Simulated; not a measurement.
# Bi2Se2Te, a composed functional: a self-consistent calculation at fixed positions

Program: an electronic-structure code (development build), plane waves with its own PAW datasets. The cell is a crystal's, with a point defect. It was generated, and needn't be a real material.

## Input

Lengths are in Å, energies in eV and positions fractional. Keys for the starting density, mixing and convergence are left out.

```yaml
crystal:
  lattice:
    - [4.10317, 0.014267, 0.024852]
    - [-2.039229, 3.539406, 0.00482]
    - [-1.989765, 1.221284, 9.504628]
  atoms:
    - { symbol: Bi, position: [0.435345, 0.637876, 0.203823] }
    - { symbol: Se, position: [0.612172, 0.381539, 0.793742] }
    - { symbol: Bi, position: [0.251669, 0.796666, 0.626874] }
    - { symbol: Se, position: [0.828974, 0.261978, 0.364918] }
    - { symbol: Te, position: [0.043173, 0.056939, 0.989204] }
kpoints:
  mp_grid: { grid: [4, 4, 1], shift: [0, 0, 0] }
magnetization:
  spin_polarized: false
scf:
  occupations: { method: fermi_dirac }
hamiltonian:
  pseudopotentials: { kind: paw }
  xc:
    exchange: pbe
    correlation: pbe
    exx: { coeff: 0.13, omega: 0.168 }
basis:
  ecutwfc: 420
```

## Result

The hybrid ran on the mesh above. Its free energy and density were then corrected to a 5×5×2 mesh, by adding the change that a PBE run showed between the two meshes.

- Free energy: -42719.3519 eV per cell, -8543.8704 eV per atom (its zero depends on the PAW datasets)
- Valence electrons: 78
- k-points at the start of the run: 10
- Spin: not polarised

Electrons near each atom are the smooth valence density's integral over a sphere (radii in Å: Bi 1.40, Se 1.40, Te 1.40). The spheres may overlap, only waves up to 11 Å⁻¹ are summed, and the values aren't ionic charges.

| Atom | Electrons |
|---|---|
| Bi 1 | 12.72 |
| Se 2 | 14.94 |
| Bi 3 | 12.68 |
| Se 4 | 15.00 |
| Te 5 | 14.13 |

Long-wave Fourier components of the smooth valence density, as its integral over the cell times exp(-iG·r), in electrons:

| h k l | d, Å | Re | Im |
|---|---|---|---|
| 0 0 1 | 9.510 | 3.33 | 0.85 |
| 0 0 2 | 4.755 | -10.2 | 4.83 |
| 1 0 0 | 3.541 | -1.59 | 2.61 |
| 0 1 0 | 3.515 | -2.96 | -7.96 |
| 1 -1 -1 | 3.512 | -0.07 | -2.69 |
| 0 1 1 | 3.449 | 4.02 | -1.66 |
| 1 0 -1 | 3.444 | -2.04 | 1.98 |
| 1 -1 0 | 3.441 | -4.89 | 0.10 |
| 1 0 1 | 3.207 | 4.94 | -6.75 |
| 0 0 3 | 3.170 | 10.5 | -1.06 |
| 1 -1 -2 | 3.165 | 4.84 | 4.74 |
| 0 1 -1 | 3.163 | 4.80 | -1.92 |
| 0 1 2 | 3.025 | 46.0 | -4.07 |
| 1 -1 1 | 3.016 | 44.8 | 0.44 |

This state isn't known to be the ground state.
